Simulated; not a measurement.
# Ni6O8, PBE: a self-consistent calculation at fixed positions

Program: an electronic-structure code (development build), plane waves with its own PAW datasets. The cell is disordered. It was generated, and needn't be a real material.

## Input

Lengths are in Å, energies in eV and positions fractional. Keys for the starting density, mixing and convergence are left out.

```yaml
crystal:
  lattice:
    - [5.910904, -0.499389, 0.572599]
    - [0.854637, 5.371839, -0.374585]
    - [0.96406, -0.631716, 4.847416]
  atoms:
    - { symbol: Ni, position: [0.867176, 0.542261, 0.879607] }
    - { symbol: Ni, position: [0.825773, 0.134552, 0.091482] }
    - { symbol: Ni, position: [0.260655, 0.626403, 0.987604] }
    - { symbol: Ni, position: [0.365672, 0.275708, 0.300737] }
    - { symbol: Ni, position: [0.598501, 0.893052, 0.780304] }
    - { symbol: Ni, position: [0.128839, 0.852648, 0.619404] }
    - { symbol: O, position: [0.117147, 0.0068, 0.239682] }
    - { symbol: O, position: [0.646442, 0.400466, 0.500119] }
    - { symbol: O, position: [0.240702, 0.198367, 0.820004] }
    - { symbol: O, position: [0.545884, 0.308011, 0.847141] }
    - { symbol: O, position: [0.494552, 0.928375, 0.400901] }
    - { symbol: O, position: [0.806528, 0.811214, 0.315666] }
    - { symbol: O, position: [0.525081, 0.614306, 0.220297] }
    - { symbol: O, position: [0.973299, 0.32587, 0.436267] }
kpoints:
  mp_grid: { grid: [3, 4, 4], shift: [0.5, 0.0, 0.5] }
magnetization:
  spin_polarized: false
scf:
  occupations: { method: fermi_dirac }
  lower_state_search: "off"
hamiltonian:
  pseudopotentials: { kind: paw }
  xc: pbe
basis:
  ecutwfc: 420
```

## Result

- Free energy: -39547.5915 eV per cell, -2824.8280 eV per atom (its zero depends on the PAW datasets)
- Energy extrapolated to zero smearing: -39547.2309 eV per cell
- Valence electrons: 156
- k-points at the start of the run: 24
- Spin: not polarised

Electrons near each atom are the smooth valence density's integral over a sphere (radii in Å: Ni 1.38, O 0.95). The spheres may overlap, only waves up to 11 Å⁻¹ are summed, and the values aren't ionic charges.

| Atom | Electrons |
|---|---|
| Ni 1 | 17.27 |
| Ni 2 | 17.29 |
| Ni 3 | 17.24 |
| Ni 4 | 17.28 |
| Ni 5 | 17.20 |
| Ni 6 | 17.21 |
| O 7 | 5.39 |
| O 8 | 5.33 |
| O 9 | 5.35 |
| O 10 | 5.38 |
| O 11 | 5.40 |
| O 12 | 5.35 |
| O 13 | 5.39 |
| O 14 | 5.36 |

Long-wave Fourier components of the smooth valence density, as its integral over the cell times exp(-iG·r), in electrons:

| h k l | d, Å | Re | Im |
|---|---|---|---|
| 1 0 0 | 5.651 | -3.12 | -0.79 |
| 0 1 0 | 5.341 | 4.76 | 3.30 |
| 0 0 1 | 4.673 | 17.1 | 3.64 |
| 1 0 1 | 4.322 | -1.86 | 14.5 |
| 1 1 0 | 4.140 | 4.05 | 7.78 |
| 0 1 -1 | 3.903 | 11.1 | 1.90 |
| 1 -1 0 | 3.666 | -5.28 | -2.15 |
| 1 -1 1 | 3.506 | -3.27 | 1.56 |
| 1 1 1 | 3.231 | 13.5 | -4.19 |
| 0 1 1 | 3.226 | -38.9 | 0.39 |
| 1 0 -1 | 3.151 | 8.99 | 4.73 |
| 1 1 -1 | 2.981 | -2.81 | 19.3 |
| 2 0 1 | 2.841 | 8.15 | 24.0 |
| 2 0 0 | 2.825 | -12.3 | 5.29 |

This state isn't known to be the ground state.
